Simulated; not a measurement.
# BaGe2O8Zr, PBEsol with spin-orbit coupling: a self-consistent calculation at fixed positions

Program: an electronic-structure code (development build), plane waves with its own PAW datasets. The cell is a known structure type with other elements put in, then strained and with its atoms displaced. It was generated, and needn't be a real material.

## Input

Lengths are in Å, energies in eV and positions fractional. Keys for the starting density, mixing and convergence are left out.

```yaml
crystal:
  lattice:
    - [5.365964, 0.114661, 0.04359]
    - [-2.583683, 4.589478, -0.035589]
    - [0.065341, -0.023876, 7.647741]
  atoms:
    - { symbol: Ba, position: [0.997439, 0.996023, 0.998532] }
    - { symbol: Ge, position: [0.330001, 0.663463, 0.730516] }
    - { symbol: Ge, position: [0.661854, 0.33187, 0.272107] }
    - { symbol: O, position: [0.330071, 0.674637, 0.935226] }
    - { symbol: O, position: [0.66656, 0.334614, 0.07116] }
    - { symbol: Zr, position: [0.999805, 0.001205, 0.496965] }
    - { symbol: O, position: [0.178487, 0.348766, 0.664828] }
    - { symbol: O, position: [0.647869, 0.817764, 0.665564] }
    - { symbol: O, position: [0.166264, 0.816958, 0.66448] }
    - { symbol: O, position: [0.3533, 0.173376, 0.331742] }
    - { symbol: O, position: [0.824608, 0.645262, 0.336168] }
    - { symbol: O, position: [0.825243, 0.172935, 0.334448] }
kpoints:
  mp_grid: { grid: [4, 4, 3], shift: [0.0, 0.5, 0.0] }
magnetization:
  noncollinear: true
  spin_orbit: true
scf:
  occupations: { method: gaussian, width: 0.2242 }
hamiltonian:
  pseudopotentials: { kind: paw_fr }
  xc: pbesol
basis:
  ecutwfc: 420
```

## Result

- Free energy: -22986.8790 eV per cell, -1915.5732 eV per atom (its zero depends on the PAW datasets)
- Energy extrapolated to zero smearing: -22986.7271 eV per cell
- Valence electrons: 98
- k-points at the start of the run: 24
- Spin: spinor wavefunctions, with every site's spin moment under 0.01 μB

Electrons near each atom are the smooth valence density's integral over a sphere (radii in Å: Ba 1.40, Ge 1.40, O 0.95, Zr 1.40). The spheres may overlap, only waves up to 11 Å⁻¹ are summed, and the values aren't ionic charges.

| Atom | Electrons |
|---|---|
| Ba 1 | 7.28 |
| Ge 2 | 18.27 |
| Ge 3 | 18.66 |
| O 4 | 5.77 |
| O 5 | 5.81 |
| Zr 6 | 10.46 |
| O 7 | 5.96 |
| O 8 | 5.89 |
| O 9 | 5.95 |
| O 10 | 5.97 |
| O 11 | 5.96 |
| O 12 | 5.96 |

Long-wave Fourier components of the smooth valence density, as its integral over the cell times exp(-iG·r), in electrons:

| h k l | d, Å | Re | Im |
|---|---|---|---|
| 0 0 1 | 7.647 | -12.7 | -0.36 |
| 1 0 0 | 4.732 | 1.09 | -0.14 |
| 0 1 0 | 4.644 | 0.61 | 0.23 |
| 1 -1 0 | 4.560 | 0.86 | -0.60 |
| 1 0 1 | 4.045 | 23.6 | 0.41 |
| 1 0 -1 | 4.003 | -38.4 | -0.96 |
| 0 1 -1 | 3.981 | 24.2 | 0.94 |
| 0 1 1 | 3.957 | -38.1 | -0.19 |
| 1 -1 1 | 3.947 | -38.6 | 0.13 |
| 1 -1 -1 | 3.886 | 22.9 | -0.05 |
| 0 0 2 | 3.823 | -16.6 | 0.36 |
| 1 0 2 | 2.991 | 8.06 | 0.27 |
| 0 1 -2 | 2.961 | 8.08 | -0.16 |
| 1 0 -2 | 2.957 | 20.2 | 0.07 |

A later search on this cell and these settings reached a lower state, so the state above isn't the ground state.
